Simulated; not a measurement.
# Os2As3P, PBE with spin-orbit coupling: a self-consistent calculation at fixed positions

Program: an electronic-structure code (development build), plane waves with its own PAW datasets. The cell is a crystal's, with a point defect. It was generated, and needn't be a real material.

## Input

Lengths are in Å, energies in eV and positions fractional. Keys for the starting density, mixing and convergence are left out.

```yaml
crystal:
  lattice:
    - [5.368638, 0.010668, 0.006504]
    - [0.012185, 6.125414, 0.001625]
    - [0.003603, 0.000788, 2.98236]
  atoms:
    - { symbol: Os, position: [0.976678, 0.016716, 0.005965], spin: 2, spin_axis: [0.00121, 0.00026, 1.0] }
    - { symbol: Os, position: [0.487147, 0.487072, 0.459645], spin: 2, spin_axis: [0.00121, 0.00026, 1.0] }
    - { symbol: As, position: [0.15666, 0.369076, 0.000989] }
    - { symbol: As, position: [0.801342, 0.631449, 0.021589] }
    - { symbol: P, position: [0.651478, 0.153627, 0.541039] }
    - { symbol: As, position: [0.335108, 0.881422, 0.474695] }
kpoints:
  mp_grid: { grid: [4, 3, 6], shift: [0.5, 0.5, 0.5] }
magnetization:
  noncollinear: true
  spin_orbit: true
scf:
  occupations: { method: fermi_dirac, width: 0.0144 }
hamiltonian:
  pseudopotentials: { kind: paw_fr }
  xc: pbe
basis:
  ecutwfc: 420
```

## Result

- Free energy: -38153.1354 eV per cell, -6358.8559 eV per atom (its zero depends on the PAW datasets)
- Energy extrapolated to zero smearing: -38153.1354 eV per cell
- Valence electrons: 82
- k-points at the start of the run: 72
- Spin: spinor wavefunctions, with every site's spin moment under 0.01 μB

Electrons near each atom are the smooth valence density's integral over a sphere (radii in Å: Os 1.40, As 1.40, P 1.39). The spheres may overlap, only waves up to 11 Å⁻¹ are summed, and the values aren't ionic charges.

| Atom | Electrons |
|---|---|
| Os 1 | 15.09 |
| Os 2 | 15.38 |
| As 3 | 14.55 |
| As 4 | 14.46 |
| P 5 | 5.01 |
| As 6 | 14.26 |

Long-wave Fourier components of the smooth valence density, as its integral over the cell times exp(-iG·r), in electrons:

| h k l | d, Å | Re | Im |
|---|---|---|---|
| 0 1 0 | 6.125 | -6.15 | 3.32 |
| 1 0 0 | 5.369 | 2.51 | -5.84 |
| 1 1 0 | 4.045 | 4.05 | -9.42 |
| 1 -1 0 | 4.029 | 17.1 | 0.59 |
| 0 2 0 | 3.063 | 16.7 | 7.99 |
| 0 0 1 | 2.982 | 8.64 | -5.22 |
| 2 0 0 | 2.684 | -0.38 | 7.47 |
| 0 1 1 | 2.682 | -2.33 | -3.67 |
| 0 1 -1 | 2.681 | -6.18 | -7.15 |
| 1 2 0 | 2.665 | 24.6 | -5.40 |
| 1 -2 0 | 2.656 | -26.3 | 4.15 |
| 1 0 1 | 2.610 | 28.0 | 11.3 |
| 1 0 -1 | 2.604 | 28.9 | 7.64 |
| 2 1 0 | 2.462 | -11.8 | 1.37 |

This state isn't known to be the ground state.
